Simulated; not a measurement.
# Pt6Ge6Al, LDA: a self-consistent calculation at fixed positions

Program: an electronic-structure code (development build), plane waves with its own PAW datasets. The cell is a known structure type with other elements put in, then strained and with its atoms displaced. It was generated, and needn't be a real material.

## Input

Lengths are in Å, energies in eV and positions fractional. Keys for the starting density, mixing and convergence are left out.

```yaml
crystal:
  lattice:
    - [2.479429, 4.545788, 0.109088]
    - [-2.70288, 4.674798, 0.059626]
    - [0.078532, 0.154656, 8.469429]
  atoms:
    - { symbol: Pt, position: [0.45646, 0.524548, 0.277085] }
    - { symbol: Pt, position: [0.505222, 0.022649, 0.262298] }
    - { symbol: Pt, position: [0.00167, 0.496309, 0.221275] }
    - { symbol: Pt, position: [0.030453, 0.501573, 0.77216] }
    - { symbol: Pt, position: [0.527154, 0.027497, 0.737784] }
    - { symbol: Pt, position: [0.533064, 0.512528, 0.803306] }
    - { symbol: Ge, position: [0.360456, 0.301886, 0.992604] }
    - { symbol: Ge, position: [0.613023, 0.710218, 0.992505] }
    - { symbol: Al, position: [0.974001, 0.004122, 0.054665] }
    - { symbol: Ge, position: [0.967605, 0.058924, 0.354882] }
    - { symbol: Ge, position: [0.933639, 0.971669, 0.642897] }
    - { symbol: Ge, position: [0.286867, 0.312845, 0.494171] }
    - { symbol: Ge, position: [0.664208, 0.701599, 0.518247] }
kpoints:
  mp_grid: { grid: [4, 4, 2], shift: [0.0, 0.0, 0.5] }
magnetization:
  spin_polarized: false
scf:
  occupations: { method: fermi_dirac }
  lower_state_search: "off"
hamiltonian:
  pseudopotentials: { kind: paw }
  xc: lda
basis:
  ecutwfc: 420
```

## Result

- Free energy: -99275.7641 eV per cell, -7636.5972 eV per atom (its zero depends on the PAW datasets)
- Energy extrapolated to zero smearing: -99275.6730 eV per cell
- Valence electrons: 195
- k-points at the start of the run: 16
- Spin: not polarised

Electrons near each atom are the smooth valence density's integral over a sphere (radii in Å: Pt 1.40, Ge 1.40, Al 1.40). The spheres may overlap, only waves up to 11 Å⁻¹ are summed, and the values aren't ionic charges.

| Atom | Electrons |
|---|---|
| Pt 1 | 17.27 |
| Pt 2 | 17.43 |
| Pt 3 | 17.37 |
| Pt 4 | 17.47 |
| Pt 5 | 17.75 |
| Pt 6 | 17.53 |
| Ge 7 | 13.56 |
| Ge 8 | 13.65 |
| Al 9 | 1.93 |
| Ge 10 | 13.14 |
| Ge 11 | 13.56 |
| Ge 12 | 13.31 |
| Ge 13 | 13.11 |

Long-wave Fourier components of the smooth valence density, as its integral over the cell times exp(-iG·r), in electrons:

| h k l | d, Å | Re | Im |
|---|---|---|---|
| 0 0 1 | 8.464 | -8.50 | 0.75 |
| 0 1 0 | 4.611 | -19.7 | -2.94 |
| 1 1 0 | 4.604 | -33.8 | 10.1 |
| 1 0 0 | 4.420 | -28.8 | 3.64 |
| 0 0 2 | 4.232 | -36.8 | 11.6 |
| 1 1 1 | 4.109 | -11.0 | -6.21 |
| 0 1 1 | 4.051 | -24.7 | 1.15 |
| 0 1 -1 | 4.048 | -14.0 | 1.72 |
| 1 1 -1 | 3.982 | -1.21 | -0.01 |
| 1 0 1 | 3.975 | -23.7 | -4.94 |
| 1 0 -1 | 3.863 | -6.33 | -1.10 |
| 1 1 2 | 3.175 | 2.14 | 3.39 |
| 0 1 2 | 3.119 | 8.88 | -8.80 |
| 0 1 -2 | 3.117 | -4.31 | 13.0 |

This state isn't known to be the ground state.
